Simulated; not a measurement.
# P4Mg2Si2, PBE: a self-consistent calculation at fixed positions

Program: an electronic-structure code (development build), plane waves with its own PAW datasets. The cell matches entry 1539501 of the Crystallography Open Database, at 1.042 times its volume per atom.

## Input

Lengths are in Å, energies in eV and positions fractional. Keys for the starting density, mixing and convergence are left out.

```yaml
crystal:
  lattice:
    - [0.0, 5.800234, 0.0]
    - [5.800234, 0.0, 0.0]
    - [2.900117, 2.900117, -5.117407]
  atoms:
    - { symbol: P, position: [0.375, 0.395, 0.75] }
    - { symbol: P, position: [0.605, 0.125, 0.25] }
    - { symbol: P, position: [0.875, 0.855, 0.75] }
    - { symbol: P, position: [0.145, 0.625, 0.25] }
    - { symbol: Mg, position: [0.5, 0.5, 0.0] }
    - { symbol: Mg, position: [0.25, 0.75, 0.5] }
    - { symbol: Si, position: [0.0, 0.0, 0.0] }
    - { symbol: Si, position: [0.75, 0.25, 0.5] }
kpoints:
  mp_grid: { grid: [4, 4, 4], shift: [0.0, 0.0, 0.5] }
magnetization:
  spin_polarized: false
scf:
  occupations: { method: fermi_dirac, width: 0.0163 }
  lower_state_search: "off"
hamiltonian:
  pseudopotentials: { kind: paw }
  xc: pbe
basis:
  ecutwfc: 420
```

## Result

- Free energy: -8142.6583 eV per cell, -1017.8323 eV per atom (its zero depends on the PAW datasets)
- Energy extrapolated to zero smearing: -8142.6583 eV per cell
- Valence electrons: 48
- k-points at the start of the run: 11
- Spin: not polarised

Electrons near each atom are the smooth valence density's integral over a sphere (radii in Å: P 1.39, Mg 1.40, Si 1.40). The spheres may overlap, only waves up to 11 Å⁻¹ are summed, and the values aren't ionic charges.

| Atom | Electrons |
|---|---|
| P 1 | 4.55 |
| P 2 | 4.55 |
| P 3 | 4.55 |
| P 4 | 4.55 |
| Mg 5 | 9.50 |
| Mg 6 | 9.50 |
| Si 7 | 3.07 |
| Si 8 | 3.07 |

Long-wave Fourier components of the smooth valence density, as its integral over the cell times exp(-iG·r), in electrons:

| h k l | d, Å | Re | Im |
|---|---|---|---|
| 0 1 0 | 5.046 | -6.74 | 6.74 |
| 0 1 1 | 5.046 | -6.74 | -6.74 |
| 1 0 0 | 5.046 | -6.74 | -6.74 |
| 1 0 1 | 5.046 | -6.74 | 6.74 |
| 1 1 0 | 3.200 | 17.0 | 8.30 |
| 1 1 2 | 3.200 | 17.0 | -8.30 |
| 1 -1 1 | 3.200 | 17.0 | 8.30 |
| 1 -1 -1 | 3.200 | 17.0 | -8.30 |
| 0 1 2 | 2.941 | -5.93 | 5.93 |
| 0 1 -1 | 2.941 | -5.93 | -5.93 |
| 1 0 2 | 2.941 | -5.93 | -5.93 |
| 1 0 -1 | 2.941 | -5.93 | 5.93 |
| 0 2 1 | 2.900 | 9.15 | 0.00 |
| 2 0 1 | 2.900 | 9.15 | 0.00 |

This state isn't known to be the ground state.
